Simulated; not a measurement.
# Ba2O6MnW, PBE: a self-consistent calculation at fixed positions

Program: an electronic-structure code (development build), plane waves with its own PAW datasets. The cell is a slab in vacuum. It was generated, and needn't be a real material.

## Input

Lengths are in Å, energies in eV and positions fractional. Keys for the starting density, mixing and convergence are left out.

```yaml
crystal:
  lattice:
    - [5.627814, 0.0, 0.0]
    - [2.793289, -4.915569, 0.0]
    - [0.0, 0.0, 20.62494182]
  atoms:
    - { symbol: Ba, position: [0.29206, 0.289622, 0.41397287] }
    - { symbol: Ba, position: [0.964151, 0.959521, 0.52719811] }
    - { symbol: O, position: [0.291119, 0.788492, 0.41509244] }
    - { symbol: O, position: [0.796962, 0.29784, 0.41212238] }
    - { symbol: O, position: [0.963224, 0.450557, 0.52904604] }
    - { symbol: O, position: [0.467441, 0.953414, 0.52877666] }
    - { symbol: O, position: [0.466821, 0.45508, 0.52707715] }
    - { symbol: O, position: [0.788568, 0.786227, 0.41291422] }
    - { symbol: Mn, position: [0.300573, 0.288213, 0.58787763] }
    - { symbol: W, position: [0.623481, 0.623673, 0.47137434] }
kpoints:
  mp_grid: { grid: [4, 4, 1], shift: [0.5, 0.0, 0.0] }
magnetization:
  spin_polarized: true
scf:
  occupations: { method: fermi_dirac }
hamiltonian:
  pseudopotentials: { kind: paw }
  xc: pbe
efield:
  axis: 3
  dipole_correction: true
  amplitude: -0.181
basis:
  ecutwfc: 420
```

## Result

- Free energy: -29592.0117 eV per cell, -2959.2012 eV per atom (its zero depends on the PAW datasets)
- Energy extrapolated to zero smearing: -29591.9677 eV per cell
- Valence electrons: 85
- k-points at the start of the run: 8
- Spin: collinear
- Total spin moment of the cell: about 5.1 μB

Electrons near each atom are the smooth valence density's integral over a sphere (radii in Å: Ba 1.40, O 0.95, Mn 1.40, W 1.40). The spheres may overlap, only waves up to 11 Å⁻¹ are summed, and the values aren't ionic charges. The spin moments are the program's own, from other spheres that don't overlap.

| Atom | Electrons | Spin moment, μB |
|---|---|---|
| Ba 1 | 7.37 | 0.00 |
| Ba 2 | 7.40 | 0.01 |
| O 3 | 5.58 | 0.00 |
| O 4 | 5.56 | -0.03 |
| O 5 | 5.67 | 0.07 |
| O 6 | 5.69 | 0.07 |
| O 7 | 5.71 | 0.06 |
| O 8 | 5.56 | -0.03 |
| Mn 9 | 14.16 | 3.77 |
| W 10 | 12.89 | 0.02 |

Long-wave Fourier components of the smooth valence density, as the integral over the cell of the density times exp(-iG·r), in electrons:

| h k l | d, Å | Re | Im |
|---|---|---|---|
| 0 0 1 | 20.625 | -77.1 | -4.20 |
| 0 0 2 | 10.312 | 56.2 | 6.29 |
| 0 0 3 | 6.875 | -29.5 | -5.05 |
| 0 0 4 | 5.156 | 4.96 | 0.79 |
| 0 1 0 | 4.916 | -10.2 | -5.58 |
| 1 0 0 | 4.893 | -10.7 | -4.97 |
| 1 1 0 | 4.875 | -10.6 | -3.89 |
| 0 1 1 | 4.782 | 16.9 | 3.88 |
| 0 1 -1 | 4.782 | 2.06 | 3.66 |
| 1 0 1 | 4.761 | 17.3 | 2.62 |
| 1 0 -1 | 4.761 | 2.69 | 4.00 |
| 1 1 1 | 4.745 | 3.48 | -0.60 |
| 1 1 -1 | 4.745 | 14.1 | 9.83 |
| 0 1 2 | 4.437 | -20.4 | 0.47 |

This state isn't known to be the ground state.
